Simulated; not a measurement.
# GeLiIn, a composed functional: a self-consistent calculation at fixed positions

Program: an electronic-structure code (development build), plane waves with its own PAW datasets. The cell is a known structure type with other elements put in, at an estimated volume. It was generated, and needn't be a real material.

## Input

Lengths are in Å, energies in eV and positions fractional. Keys for the starting density, mixing and convergence are left out.

```yaml
crystal:
  lattice:
    - [0.0, 3.231405, 3.231405]
    - [3.231405, 0.0, 3.231405]
    - [3.231405, 3.231405, 0.0]
  atoms:
    - { symbol: Ge, position: [0.5, 0.5, 0.5] }
    - { symbol: Li, position: [0.75, 0.75, 0.75] }
    - { symbol: In, position: [0.25, 0.25, 0.25] }
kpoints:
  mp_grid: { grid: [3, 3, 3], shift: [0, 0, 0] }
magnetization:
  spin_polarized: false
scf:
  occupations: { method: fermi_dirac }
hamiltonian:
  pseudopotentials: { kind: paw }
  xc: { preset: r2scan0, exx: 0.338 }
basis:
  ecutwfc: 500
```

## Result

The hybrid ran on the mesh above. Its free energy and density were then corrected to a 5×5×5 mesh, by adding the change that an r2SCAN run showed between the two meshes.

- Free energy: -10119.1682 eV per cell, -3373.0561 eV per atom (its zero depends on the PAW datasets)
- Valence electrons: 30
- k-points at the start of the run: 4
- Spin: not polarised

Electrons near each atom are the smooth valence density's integral over a sphere (radii in Å: Ge 1.40, Li 1.40, In 1.40). The spheres may overlap, only waves up to 11 Å⁻¹ are summed, and the values aren't ionic charges.

| Atom | Electrons |
|---|---|
| Ge 1 | 12.90 |
| Li 2 | 2.57 |
| In 3 | 11.41 |

Long-wave Fourier components of the smooth valence density, as its integral over the cell times exp(-iG·r), in electrons:

| h k l | d, Å | Re | Im |
|---|---|---|---|
| 0 0 1 | 3.731 | -10.9 | -6.87 |
| 0 1 0 | 3.731 | -10.9 | -6.87 |
| 1 0 0 | 3.731 | -10.9 | -6.87 |
| 1 1 1 | 3.731 | -10.9 | 6.87 |
| 0 1 1 | 3.231 | 0.22 | 0.00 |
| 1 0 1 | 3.231 | 0.22 | 0.00 |
| 1 1 0 | 3.231 | 0.22 | 0.00 |
| 0 1 -1 | 2.285 | 15.3 | 0.00 |
| 1 0 -1 | 2.285 | 15.3 | 0.00 |
| 1 1 2 | 2.285 | 15.3 | 0.00 |
| 1 2 1 | 2.285 | 15.3 | 0.00 |
| 1 -1 0 | 2.285 | 15.3 | 0.00 |
| 2 1 1 | 2.285 | 15.3 | 0.00 |
| 0 1 2 | 1.949 | -7.04 | 3.10 |

This state isn't known to be the ground state.
